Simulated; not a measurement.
# Tl8Ce2Sm2, PBE: a self-consistent calculation at fixed positions

Program: an electronic-structure code (development build), plane waves with its own PAW datasets. The cell is a known structure type with other elements put in, then strained and with its atoms displaced. It was generated, and needn't be a real material.

## Input

Lengths are in Å, energies in eV and positions fractional. Keys for the starting density, mixing and convergence are left out.

```yaml
crystal:
  lattice:
    - [-1.583967, -0.034851, 7.780639]
    - [6.73094, 0.087416, -0.064643]
    - [2.66092, 6.68956, 3.84464]
  atoms:
    - { symbol: Tl, position: [0.796563, 0.694769, 0.598204] }
    - { symbol: Tl, position: [0.542552, 0.166201, 0.626463] }
    - { symbol: Tl, position: [0.178523, 0.298537, 0.331506] }
    - { symbol: Tl, position: [0.445806, 0.815458, 0.370998] }
    - { symbol: Tl, position: [0.74079, 0.51311, 0.129802] }
    - { symbol: Tl, position: [0.140707, 0.867402, 0.123626] }
    - { symbol: Tl, position: [0.283222, 0.50679, 0.866287] }
    - { symbol: Tl, position: [0.868019, 0.134939, 0.854102] }
    - { symbol: Ce, position: [0.514192, 0.751584, 0.00983] }
    - { symbol: Ce, position: [0.530969, 0.27204, 0.995963] }
    - { symbol: Sm, position: [0.112868, 0.866362, 0.737333] }
    - { symbol: Sm, position: [0.893039, 0.111076, 0.245113] }
kpoints:
  mp_grid: { grid: [3, 3, 3], shift: [0.0, 0.5, 0.5] }
magnetization:
  spin_polarized: false
scf:
  occupations: { method: fermi_dirac }
  lower_state_search: "off"
hamiltonian:
  pseudopotentials: { kind: paw }
  xc: pbe
basis:
  ecutwfc: 420
```

## Result

- Free energy: -121182.1686 eV per cell, -10098.5141 eV per atom (its zero depends on the PAW datasets)
- Energy extrapolated to zero smearing: -121181.1254 eV per cell
- Valence electrons: 160
- k-points at the start of the run: 14
- Spin: not polarised

Electrons near each atom are the smooth valence density's integral over a sphere (radii in Å: Tl 1.40, Ce 1.40, Sm 1.40). The spheres may overlap, only waves up to 11 Å⁻¹ are summed, and the values aren't ionic charges.

| Atom | Electrons |
|---|---|
| Tl 1 | 11.37 |
| Tl 2 | 11.28 |
| Tl 3 | 11.42 |
| Tl 4 | 11.34 |
| Tl 5 | 11.46 |
| Tl 6 | 11.39 |
| Tl 7 | 11.41 |
| Tl 8 | 11.45 |
| Ce 9 | 9.59 |
| Ce 10 | 9.56 |
| Sm 11 | 13.76 |
| Sm 12 | 13.85 |

Long-wave Fourier components of the smooth valence density, as its integral over the cell times exp(-iG·r), in electrons:

| h k l | d, Å | Re | Im |
|---|---|---|---|
| 1 0 0 | 6.719 | 0.54 | 2.05 |
| 1 0 1 | 6.698 | -0.78 | -3.08 |
| 0 0 1 | 6.662 | 18.4 | -2.61 |
| 0 1 1 | 5.960 | -15.0 | -2.37 |
| 0 1 0 | 5.843 | 13.3 | 3.10 |
| 1 -1 0 | 5.634 | 5.14 | 1.02 |
| 1 1 1 | 4.572 | -1.10 | 4.17 |
| 1 -1 -1 | 4.353 | -14.0 | 4.88 |
| 1 -1 1 | 4.252 | 14.2 | -2.10 |
| 2 0 1 | 3.882 | 1.21 | -2.14 |
| 1 0 -1 | 3.861 | -0.75 | 1.54 |
| 1 0 2 | 3.849 | -7.69 | 6.29 |
| 1 1 2 | 3.796 | -20.6 | 1.42 |
| 1 1 0 | 3.743 | 21.5 | -2.01 |

This state isn't known to be the ground state.
